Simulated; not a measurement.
# CsAuP2S7, r2SCAN: a self-consistent calculation at fixed positions

Program: an electronic-structure code (development build), plane waves with its own PAW datasets. The cell is a known structure type with other elements put in, then strained and with its atoms displaced. It was generated, and needn't be a real material.

## Input

Lengths are in Å, energies in eV and positions fractional. Keys for the starting density, mixing and convergence are left out.

```yaml
crystal:
  lattice:
    - [4.376289, 4.92394, -0.078745]
    - [4.417004, -4.960563, -0.001455]
    - [0.973411, 0.050384, -6.838511]
  atoms:
    - { symbol: Cs, position: [0.891512, 0.103459, 0.005438] }
    - { symbol: Au, position: [0.469953, 0.506514, 0.502329] }
    - { symbol: P, position: [0.946864, 0.640004, 0.574604] }
    - { symbol: P, position: [0.325176, 0.071097, 0.394904] }
    - { symbol: S, position: [0.682954, 0.641758, 0.740534] }
    - { symbol: S, position: [0.301662, 0.332659, 0.272455] }
    - { symbol: S, position: [0.830078, 0.534045, 0.330795] }
    - { symbol: S, position: [0.489365, 0.125196, 0.652791] }
    - { symbol: S, position: [0.186307, 0.560323, 0.708492] }
    - { symbol: S, position: [0.446727, 0.833432, 0.29916] }
    - { symbol: S, position: [0.014643, 0.964194, 0.514267] }
kpoints:
  mp_grid: { grid: [3, 3, 3], shift: [0.5, 0.0, 0.0] }
magnetization:
  spin_polarized: false
scf:
  occupations: { method: methfessel_paxton, width: 0.0556 }
  lower_state_search: "off"
hamiltonian:
  pseudopotentials: { kind: paw }
  xc: r2scan
basis:
  ecutwfc: 500
```

## Result

- Free energy: -26711.2510 eV per cell, -2428.2955 eV per atom (its zero depends on the PAW datasets)
- Energy extrapolated to zero smearing: -26711.2515 eV per cell
- Valence electrons: 80
- k-points at the start of the run: 14
- Spin: not polarised

Electrons near each atom are the smooth valence density's integral over a sphere (radii in Å: Cs 1.40, Au 1.40, P 1.39, S 1.32). The spheres may overlap, only waves up to 11 Å⁻¹ are summed, and the values aren't ionic charges.

| Atom | Electrons |
|---|---|
| Cs 1 | 6.67 |
| Au 2 | 18.08 |
| P 3 | 5.60 |
| P 4 | 5.66 |
| S 5 | 5.52 |
| S 6 | 5.68 |
| S 7 | 5.40 |
| S 8 | 5.25 |
| S 9 | 5.56 |
| S 10 | 5.53 |
| S 11 | 5.51 |

Long-wave Fourier components of the smooth valence density, as its integral over the cell times exp(-iG·r), in electrons:

| h k l | d, Å | Re | Im |
|---|---|---|---|
| 0 0 1 | 6.829 | -31.3 | -0.31 |
| 0 1 0 | 6.562 | -14.5 | 2.23 |
| 1 0 0 | 6.494 | -13.5 | -3.89 |
| 1 0 1 | 5.023 | 12.5 | 10.4 |
| 0 1 1 | 4.995 | 12.6 | -9.14 |
| 1 -1 0 | 4.942 | 17.3 | -0.41 |
| 0 1 -1 | 4.506 | 19.3 | -2.72 |
| 1 0 -1 | 4.442 | 19.3 | 5.79 |
| 1 1 0 | 4.347 | 7.72 | 1.69 |
| 1 -1 1 | 4.034 | -12.2 | 7.85 |
| 1 -1 -1 | 3.974 | -13.0 | 9.28 |
| 1 1 1 | 3.945 | -13.0 | -0.70 |
| 1 1 -1 | 3.441 | -0.33 | -3.85 |
| 0 0 2 | 3.414 | 7.22 | -0.37 |

This state isn't known to be the ground state.
